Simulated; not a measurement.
# Ti2Gd2Ni2, a composed functional: a self-consistent calculation at fixed positions

Program: an electronic-structure code (development build), plane waves with its own PAW datasets. The cell is a known structure type with other elements put in, then strained and with its atoms displaced. It was generated, and needn't be a real material.

## Input

Lengths are in Å, energies in eV and positions fractional. Keys for the starting density, mixing and convergence are left out.

```yaml
crystal:
  lattice:
    - [3.862422, 0.034581, -0.020402]
    - [0.034581, 3.801198, 0.016284]
    - [-0.038526, 0.03075, 7.45559]
  atoms:
    - { symbol: Ti, position: [0.753439, 0.248153, 0.016296] }
    - { symbol: Ti, position: [0.320419, 0.763296, 0.99675] }
    - { symbol: Gd, position: [0.240382, 0.238914, 0.685554] }
    - { symbol: Gd, position: [0.761942, 0.741617, 0.360542] }
    - { symbol: Ni, position: [0.26828, 0.263519, 0.260334] }
    - { symbol: Ni, position: [0.745153, 0.782641, 0.77528] }
kpoints:
  mp_grid: { grid: [5, 5, 3], shift: [0.5, 0.0, 0.5] }
magnetization:
  spin_polarized: false
scf:
  occupations: { method: gaussian, width: 0.1604 }
  lower_state_search: "off"
hamiltonian:
  pseudopotentials: { kind: paw }
  xc: { exchange: { b88: 0.51, slater: 0.49 }, correlation: pbe }
basis:
  ecutwfc: 420
```

## Result

- Free energy: -34934.5124 eV per cell, -5822.4187 eV per atom (its zero depends on the PAW datasets)
- Energy extrapolated to zero smearing: -34934.0604 eV per cell
- Valence electrons: 96
- k-points at the start of the run: 38
- Spin: not polarised

Electrons near each atom are the smooth valence density's integral over a sphere (radii in Å: Ti 1.40, Gd 1.40, Ni 1.38). The spheres may overlap, only waves up to 11 Å⁻¹ are summed, and the values aren't ionic charges.

| Atom | Electrons |
|---|---|
| Ti 1 | 11.14 |
| Ti 2 | 11.17 |
| Gd 3 | 16.03 |
| Gd 4 | 15.95 |
| Ni 5 | 17.69 |
| Ni 6 | 17.90 |

Long-wave Fourier components of the smooth valence density, as its integral over the cell times exp(-iG·r), in electrons:

| h k l | d, Å | Re | Im |
|---|---|---|---|
| 0 0 1 | 7.455 | 6.67 | 1.38 |
| 1 0 0 | 3.862 | -4.08 | 0.91 |
| 0 1 0 | 3.801 | 2.84 | -0.30 |
| 0 0 2 | 3.728 | -23.0 | 8.47 |
| 1 0 -1 | 3.444 | 3.76 | -0.01 |
| 1 0 1 | 3.414 | -12.0 | 2.18 |
| 0 1 1 | 3.398 | -8.23 | 5.68 |
| 0 1 -1 | 3.374 | 11.0 | -5.01 |
| 1 1 0 | 2.734 | -32.2 | 0.34 |
| 1 0 -2 | 2.696 | 15.6 | 5.97 |
| 1 -1 0 | 2.685 | 31.4 | 3.88 |
| 0 1 2 | 2.673 | -21.1 | 5.39 |
| 1 0 2 | 2.668 | -18.2 | 5.57 |
| 0 1 -2 | 2.650 | 18.7 | 5.87 |

This state isn't known to be the ground state.
